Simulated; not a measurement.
# BAs, a composed functional: a self-consistent calculation at fixed positions

Program: an electronic-structure code (development build), plane waves with its own PAW datasets. The cell is a known structure type with other elements put in, then strained and with its atoms displaced. It was generated, and needn't be a real material.

## Input

Lengths are in Å, energies in eV and positions fractional. Keys for the starting density, mixing and convergence are left out.

```yaml
crystal:
  lattice:
    - [0.055116, 2.419756, 2.467335]
    - [2.459171, 0.025969, 2.496483]
    - [2.465972, 2.455704, 0.019168]
  atoms:
    - { symbol: B, position: [0.001328, 0.978915, 0.998054] }
    - { symbol: As, position: [0.544773, 0.472495, 0.511823] }
kpoints:
  mp_grid: { grid: [4, 4, 4], shift: [0, 0, 0] }
magnetization:
  spin_polarized: false
scf:
  occupations: { method: fermi_dirac }
hamiltonian:
  pseudopotentials: { kind: paw }
  xc:
    exchange: pbe
    correlation: pbe
    exx: { coeff: 0.475, omega: 0.208 }
basis:
  ecutwfc: 420
```

## Result

The hybrid ran on the mesh above. Its free energy and density were then corrected to a 6×6×6 mesh, by adding the change that a PBE run showed between the two meshes.

- Free energy: -5011.8299 eV per cell, -2505.9150 eV per atom (its zero depends on the PAW datasets)
- Valence electrons: 18
- k-points at the start of the run: 36
- Spin: not polarised

Electrons near each atom are the smooth valence density's integral over a sphere (radii in Å: B 1.15, As 1.40). The spheres may overlap, only waves up to 11 Å⁻¹ are summed, and the values aren't ionic charges.

| Atom | Electrons |
|---|---|
| B 1 | 2.39 |
| As 2 | 13.94 |

Long-wave Fourier components of the smooth valence density, as its integral over the cell times exp(-iG·r), in electrons:

| h k l | d, Å | Re | Im |
|---|---|---|---|
| 1 1 1 | 2.861 | -8.35 | 1.94 |
| 0 0 1 | 2.831 | -8.43 | 0.73 |
| 0 1 0 | 2.819 | -8.31 | -1.50 |
| 1 0 0 | 2.775 | -7.99 | 2.65 |
| 1 1 0 | 2.472 | 9.40 | -0.82 |
| 0 1 1 | 2.434 | 9.26 | 0.96 |
| 1 0 1 | 2.424 | 8.71 | -2.92 |
| 1 2 1 | 1.752 | 6.34 | -0.01 |
| 1 1 2 | 1.740 | 6.04 | -1.52 |
| 0 1 -1 | 1.735 | 6.01 | 1.49 |
| 2 1 1 | 1.727 | 5.60 | -2.69 |
| 1 0 -1 | 1.718 | 6.08 | -1.25 |
| 1 -1 0 | 1.696 | 5.46 | -2.61 |
| 2 2 1 | 1.496 | -4.88 | 1.50 |

This state isn't known to be the ground state.
